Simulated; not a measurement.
# Cl, PBE: a self-consistent calculation at fixed positions

Program: an electronic-structure code (development build), plane waves with its own PAW datasets. The system is an isolated atom, molecule or cluster in a periodic box.

## Input

Lengths are in Å, energies in eV and positions fractional. Keys for the starting density, mixing and convergence are left out.

```yaml
crystal:
  lattice:
    - [9.098878, 0.0, 0.0]
    - [0.0, 8.617722, 0.0]
    - [0.0, 0.0, 6.976744]
  atoms:
    - { symbol: Cl, position: [0.080394, 0.245742, 0.372579] }
kpoints:
  mp_grid: { grid: [1, 1, 1], shift: [0.0, 0.0, 0.0] }
magnetization:
  spin_polarized: false
scf:
  occupations: { method: fermi_dirac }
  lower_state_search: "off"
hamiltonian:
  pseudopotentials: { kind: paw }
  xc: pbe
basis:
  ecutwfc: 420
```

## Result

- Free energy: -1077.9564 eV per cell, -1077.9564 eV per atom (its zero depends on the PAW datasets)
- Energy extrapolated to zero smearing: -1077.8212 eV per cell
- Valence electrons: 7
- k-points at the start of the run: 1
- Spin: not polarised

Electrons near each atom are the smooth valence density's integral over a sphere (radii in Å: Cl 1.28). The spheres may overlap, only waves up to 11 Å⁻¹ are summed, and the values aren't ionic charges.

| Atom | Electrons |
|---|---|
| Cl 1 | 5.82 |

Long-wave Fourier components of the smooth valence density, as its integral over the cell times exp(-iG·r), in electrons:

| h k l | d, Å | Re | Im |
|---|---|---|---|
| 1 0 0 | 9.099 | 5.64 | -3.12 |
| 0 1 0 | 8.618 | 0.17 | -6.38 |
| 0 0 1 | 6.977 | -4.24 | -4.37 |
| 1 1 0 | 6.257 | -2.71 | -5.23 |
| 1 -1 0 | 6.257 | 2.99 | 5.08 |
| 1 0 1 | 5.537 | -5.38 | -1.64 |
| 1 0 -1 | 5.537 | -1.47 | 5.43 |
| 0 1 1 | 5.423 | -4.10 | 3.77 |
| 0 1 -1 | 5.423 | 3.89 | 3.99 |
| 1 1 1 | 4.658 | -1.63 | 4.88 |
| 1 1 -1 | 4.658 | 4.93 | 1.48 |
| 1 -1 1 | 4.658 | 1.37 | -4.96 |
| 1 -1 -1 | 4.658 | -5.00 | -1.21 |
| 2 0 0 | 4.549 | 2.70 | -4.29 |

This state isn't known to be the ground state.
